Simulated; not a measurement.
# Mo4N2, r2SCAN: a self-consistent calculation at fixed positions

Program: an electronic-structure code (development build), plane waves with its own PAW datasets. The cell is strained, with displaced atoms. It was generated, and needn't be a real material.

## Input

Lengths are in Å, energies in eV and positions fractional. Keys for the starting density, mixing and convergence are left out.

```yaml
crystal:
  lattice:
    - [0.056781, 4.078037, -0.139168]
    - [4.163284, 0.056781, 0.005533]
    - [2.104763, 2.19995, -4.052787]
  atoms:
    - { symbol: Mo, position: [0.211704, 0.277658, 0.502415] }
    - { symbol: Mo, position: [0.984086, 0.554596, 0.969097] }
    - { symbol: Mo, position: [0.488988, 0.030358, 0.970862] }
    - { symbol: Mo, position: [0.74287, 0.8103, 0.437675] }
    - { symbol: "N", position: [0.007074, 0.985812, 0.00573] }
    - { symbol: "N", position: [0.743717, 0.273482, 0.48541] }
kpoints:
  mp_grid: { grid: [5, 5, 5], shift: [0.0, 0.0, 0.0] }
magnetization:
  spin_polarized: false
scf:
  occupations: { method: fermi_dirac, width: 0.0293 }
  lower_state_search: "off"
hamiltonian:
  pseudopotentials: { kind: paw }
  xc: r2scan
basis:
  ecutwfc: 500
```

## Result

- Free energy: -20639.1765 eV per cell, -3439.8628 eV per atom (its zero depends on the PAW datasets)
- Energy extrapolated to zero smearing: -20639.1713 eV per cell
- Valence electrons: 66
- k-points at the start of the run: 63
- Spin: not polarised

Electrons near each atom are the smooth valence density's integral over a sphere (radii in Å: Mo 1.40, N 1.02). The spheres may overlap, only waves up to 11 Å⁻¹ are summed, and the values aren't ionic charges.

| Atom | Electrons |
|---|---|
| Mo 1 | 13.34 |
| Mo 2 | 13.33 |
| Mo 3 | 13.52 |
| Mo 4 | 13.75 |
| N 5 | 5.76 |
| N 6 | 5.43 |

Long-wave Fourier components of the smooth valence density, as its integral over the cell times exp(-iG·r), in electrons:

| h k l | d, Å | Re | Im |
|---|---|---|---|
| 0 0 1 | 3.979 | 0.41 | -0.42 |
| 1 0 1 | 3.727 | 5.95 | -2.99 |
| 0 1 0 | 3.694 | 5.40 | -2.43 |
| 0 1 1 | 3.682 | 5.89 | 5.07 |
| 1 0 0 | 3.529 | 5.21 | 3.95 |
| 1 1 1 | 2.951 | 0.00 | 0.84 |
| 1 -1 0 | 2.870 | -0.29 | -0.11 |
| 1 1 2 | 2.424 | -17.4 | -5.00 |
| 1 -1 1 | 2.386 | -13.9 | -12.2 |
| 1 1 0 | 2.320 | -16.4 | 3.33 |
| 1 0 2 | 2.294 | -1.08 | 0.64 |
| 1 -1 -1 | 2.274 | -15.7 | -4.18 |
| 0 1 -1 | 2.241 | 0.44 | 4.97 |
| 0 1 2 | 2.233 | -0.76 | -1.90 |

This state isn't known to be the ground state.
